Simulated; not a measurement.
# S8PbMo6, LDA +U: a self-consistent calculation at fixed positions

Program: an electronic-structure code (development build), plane waves with its own PAW datasets. The cell is strained, with displaced atoms. It was generated, and needn't be a real material.

## Input

Lengths are in Å, energies in eV and positions fractional. Keys for the starting density, mixing and convergence are left out.

```yaml
crystal:
  lattice:
    - [4.530226, 2.626094, 3.74881]
    - [-4.516525, 2.618429, 3.737624]
    - [0.000213, -5.228847, 3.732296]
  atoms:
    - { symbol: S, position: [0.242942, 0.236066, 0.238143] }
    - { symbol: S, position: [0.768331, 0.749494, 0.772999] }
    - { symbol: S, position: [0.390107, 0.122018, 0.758083] }
    - { symbol: S, position: [0.765002, 0.390598, 0.13816] }
    - { symbol: S, position: [0.127614, 0.733799, 0.369174] }
    - { symbol: S, position: [0.613264, 0.863996, 0.252417] }
    - { symbol: S, position: [0.255824, 0.629966, 0.859119] }
    - { symbol: S, position: [0.865129, 0.255009, 0.610895] }
    - { symbol: Pb, position: [0.012613, 0.973902, 0.003917] }
    - { symbol: Mo, position: [0.220141, 0.410895, 0.56575] }
    - { symbol: Mo, position: [0.555094, 0.220398, 0.408065] }
    - { symbol: Mo, position: [0.420015, 0.574207, 0.224299] }
    - { symbol: Mo, position: [0.784592, 0.586153, 0.439928] }
    - { symbol: Mo, position: [0.457796, 0.764449, 0.59815] }
    - { symbol: Mo, position: [0.581866, 0.436797, 0.767637] }
kpoints:
  mp_grid: { grid: [3, 3, 3], shift: [0.5, 0.0, 0.5] }
magnetization:
  spin_polarized: false
scf:
  occupations: { method: fermi_dirac }
  lower_state_search: "off"
hamiltonian:
  pseudopotentials: { kind: paw }
  xc: lda
  hubbard:
    projectors: all-electron-ortho-atomic
    sites: [{ species: Mo, l: d, u: 1.35, j: 0.59 }]
basis:
  ecutwfc: 420
```

## Result

- Free energy: -47620.8394 eV per cell, -3174.7226 eV per atom (its zero depends on the PAW datasets)
- Energy extrapolated to zero smearing: -47620.7157 eV per cell
- Valence electrons: 146
- k-points at the start of the run: 14
- Spin: not polarised

Electrons near each atom are the smooth valence density's integral over a sphere (radii in Å: S 1.32, Pb 1.40, Mo 1.40). The spheres may overlap, only waves up to 11 Å⁻¹ are summed, and the values aren't ionic charges.

| Atom | Electrons |
|---|---|
| S 1 | 5.60 |
| S 2 | 5.68 |
| S 3 | 5.50 |
| S 4 | 5.50 |
| S 5 | 5.58 |
| S 6 | 5.64 |
| S 7 | 5.65 |
| S 8 | 5.59 |
| Pb 9 | 11.94 |
| Mo 10 | 13.04 |
| Mo 11 | 13.06 |
| Mo 12 | 13.12 |
| Mo 13 | 13.20 |
| Mo 14 | 13.24 |
| Mo 15 | 13.20 |

Eigenvalues of the Hubbard occupation matrices (for one spin):

- Mo 10 4d: 0.42 0.46 0.57 0.59 0.60
- Mo 11 4d: 0.43 0.47 0.56 0.59 0.59
- Mo 12 4d: 0.44 0.47 0.57 0.59 0.60
- Mo 13 4d: 0.44 0.47 0.56 0.59 0.61
- Mo 14 4d: 0.43 0.45 0.57 0.60 0.61
- Mo 15 4d: 0.43 0.45 0.57 0.59 0.61

Long-wave Fourier components of the smooth valence density, as its integral over the cell times exp(-iG·r), in electrons:

| h k l | d, Å | Re | Im |
|---|---|---|---|
| 1 0 0 | 6.439 | -27.3 | 0.24 |
| 0 0 1 | 6.424 | -26.9 | 0.14 |
| 0 1 0 | 6.420 | -28.3 | 3.40 |
| 1 1 0 | 4.570 | 15.0 | -0.66 |
| 1 0 1 | 4.562 | 17.1 | -3.42 |
| 0 1 1 | 4.555 | 18.8 | 1.80 |
| 1 0 -1 | 4.534 | 16.0 | -0.75 |
| 0 1 -1 | 4.527 | 18.1 | 3.85 |
| 1 -1 0 | 4.523 | 16.2 | -2.03 |
| 1 1 1 | 3.740 | 23.4 | 0.44 |
| 1 1 -1 | 3.708 | 14.5 | -0.11 |
| 1 -1 1 | 3.699 | 11.2 | -1.35 |
| 1 -1 -1 | 3.698 | 13.0 | -3.46 |
| 2 0 0 | 3.220 | 3.89 | -0.88 |

This state isn't known to be the ground state.
